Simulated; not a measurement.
# N2Sm4S3, PBE: a self-consistent calculation at fixed positions

Program: an electronic-structure code (development build), plane waves with its own PAW datasets. The cell is a slab in vacuum. It was generated, and needn't be a real material.

## Input

Lengths are in Å, energies in eV and positions fractional. Keys for the starting density, mixing and convergence are left out.

```yaml
crystal:
  lattice:
    - [6.765906, 0.0, 0.0]
    - [-1.10527, -3.653987, 0.0]
    - [0.0, 0.0, 15.137825]
  atoms:
    - { symbol: "N", position: [0.943842, 0.462649, 0.140346] }
    - { symbol: "N", position: [0.071069, 0.105564, 0.28412] }
    - { symbol: Sm, position: [0.72514, 0.416351, 0.025057] }
    - { symbol: Sm, position: [0.299009, 0.205649, 0.402886] }
    - { symbol: S, position: [0.56996, 0.854282, 0.351622] }
    - { symbol: S, position: [0.418624, 0.767044, 0.075989] }
    - { symbol: S, position: [0.014637, 0.549261, 0.454392] }
    - { symbol: Sm, position: [0.850282, 0.471081, 0.285787] }
    - { symbol: Sm, position: [0.149823, 0.102488, 0.139428] }
kpoints:
  mp_grid: { grid: [3, 5, 1], shift: [0.5, 0.0, 0.0] }
magnetization:
  spin_polarized: false
scf:
  occupations: { method: fermi_dirac, width: 0.1179 }
  lower_state_search: "off"
hamiltonian:
  pseudopotentials: { kind: paw }
  xc: pbe
basis:
  ecutwfc: 420
```

## Result

- Free energy: -36447.2657 eV per cell, -4049.6962 eV per atom (its zero depends on the PAW datasets)
- Energy extrapolated to zero smearing: -36445.4314 eV per cell
- Valence electrons: 92
- k-points at the start of the run: 8
- Spin: not polarised

Electrons near each atom are the smooth valence density's integral over a sphere (radii in Å: N 1.02, Sm 1.40, S 1.32). The spheres may overlap, only waves up to 11 Å⁻¹ are summed, and the values aren't ionic charges.

| Atom | Electrons |
|---|---|
| N 1 | 4.84 |
| N 2 | 4.77 |
| Sm 3 | 13.75 |
| Sm 4 | 13.74 |
| S 5 | 5.39 |
| S 6 | 5.36 |
| S 7 | 5.26 |
| Sm 8 | 13.80 |
| Sm 9 | 13.88 |

Long-wave Fourier components of the smooth valence density, as its integral over the cell times exp(-iG·r), in electrons:

| h k l | d, Å | Re | Im |
|---|---|---|---|
| 0 0 1 | 15.138 | 7.16 | -56.1 |
| 0 0 2 | 7.569 | 3.76 | 1.90 |
| 1 0 0 | 6.476 | 14.7 | -0.81 |
| 1 0 1 | 5.954 | -2.94 | -2.04 |
| 1 0 -1 | 5.954 | 3.44 | 26.5 |
| 0 0 3 | 5.046 | 12.0 | -22.4 |
| 1 0 2 | 4.921 | -12.9 | -7.92 |
| 1 0 -2 | 4.921 | -12.4 | 7.35 |
| 1 0 3 | 3.980 | -27.2 | 27.7 |
| 1 0 -3 | 3.980 | 3.98 | 10.5 |
| 0 0 4 | 3.784 | -6.78 | -7.78 |
| 1 -1 0 | 3.669 | 0.69 | -19.0 |
| 0 1 0 | 3.654 | -9.39 | -18.7 |
| 1 -1 1 | 3.566 | -13.4 | -7.03 |

This state isn't known to be the ground state.
